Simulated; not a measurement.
# Hg2F2Lu2Br2O2, r2SCAN: a self-consistent calculation at fixed positions

Program: an electronic-structure code (development build), plane waves with its own PAW datasets. The cell is a stack of two films. It was generated, and needn't be a real material.

## Input

Lengths are in Å, energies in eV and positions fractional. Keys for the starting density, mixing and convergence are left out.

```yaml
crystal:
  lattice:
    - [3.427382, -0.000993, -0.006298]
    - [-0.001135, 3.908907, -0.008979]
    - [-0.028649, -0.035714, 15.55788]
  atoms:
    - { symbol: Hg, position: [0.917574, 0.055181, 0.152437] }
    - { symbol: Hg, position: [0.872097, 0.013243, 0.305491] }
    - { symbol: F, position: [0.412808, 0.498523, 0.033903] }
    - { symbol: F, position: [0.446234, 0.543376, 0.231121] }
    - { symbol: Lu, position: [0.598043, 0.932682, 0.59647] }
    - { symbol: Lu, position: [0.105419, 0.439282, 0.749863] }
    - { symbol: Br, position: [0.100606, 0.399853, 0.474911] }
    - { symbol: Br, position: [0.622883, 0.935296, 0.864034] }
    - { symbol: O, position: [0.635323, 0.408478, 0.667801] }
    - { symbol: O, position: [0.130248, 0.940038, 0.682376] }
kpoints:
  mp_grid: { grid: [5, 5, 2], shift: [0.5, 0.0, 0.0] }
magnetization:
  spin_polarized: false
scf:
  occupations: { method: fermi_dirac, width: 0.0213 }
  lower_state_search: "off"
hamiltonian:
  pseudopotentials: { kind: paw }
  xc: r2scan
basis:
  ecutwfc: 500
```

## Result

- Free energy: -65493.9650 eV per cell, -6549.3965 eV per atom (its zero depends on the PAW datasets)
- Energy extrapolated to zero smearing: -65493.9650 eV per cell
- Valence electrons: 130
- k-points at the start of the run: 26
- Spin: not polarised

Electrons near each atom are the smooth valence density's integral over a sphere (radii in Å: Hg 1.40, F 0.96, Lu 1.40, Br 1.40, O 0.95). The spheres may overlap, only waves up to 11 Å⁻¹ are summed, and the values aren't ionic charges.

| Atom | Electrons |
|---|---|
| Hg 1 | 18.37 |
| Hg 2 | 18.58 |
| F 3 | 6.53 |
| F 4 | 6.64 |
| Lu 5 | 23.03 |
| Lu 6 | 23.05 |
| Br 7 | 6.11 |
| Br 8 | 6.09 |
| O 9 | 5.84 |
| O 10 | 5.83 |

Long-wave Fourier components of the smooth valence density, as its integral over the cell times exp(-iG·r), in electrons:

| h k l | d, Å | Re | Im |
|---|---|---|---|
| 0 0 1 | 15.558 | -15.5 | 10.3 |
| 0 0 2 | 7.779 | -37.6 | -33.0 |
| 0 0 3 | 5.186 | 8.80 | 4.43 |
| 0 1 0 | 3.909 | 17.2 | -5.67 |
| 0 0 4 | 3.889 | 1.95 | -8.66 |
| 0 1 -1 | 3.795 | -10.5 | 17.0 |
| 0 1 1 | 3.787 | -14.2 | -26.3 |
| 0 1 -2 | 3.499 | 1.79 | 21.1 |
| 0 1 2 | 3.486 | 5.95 | -4.43 |
| 1 0 0 | 3.427 | 10.9 | 11.5 |
| 1 0 -1 | 3.350 | -9.15 | 0.10 |
| 1 0 1 | 3.345 | 21.2 | -16.2 |
| 1 0 -2 | 3.141 | -33.4 | -8.16 |
| 1 0 2 | 3.132 | -19.9 | 13.3 |

This state isn't known to be the ground state.
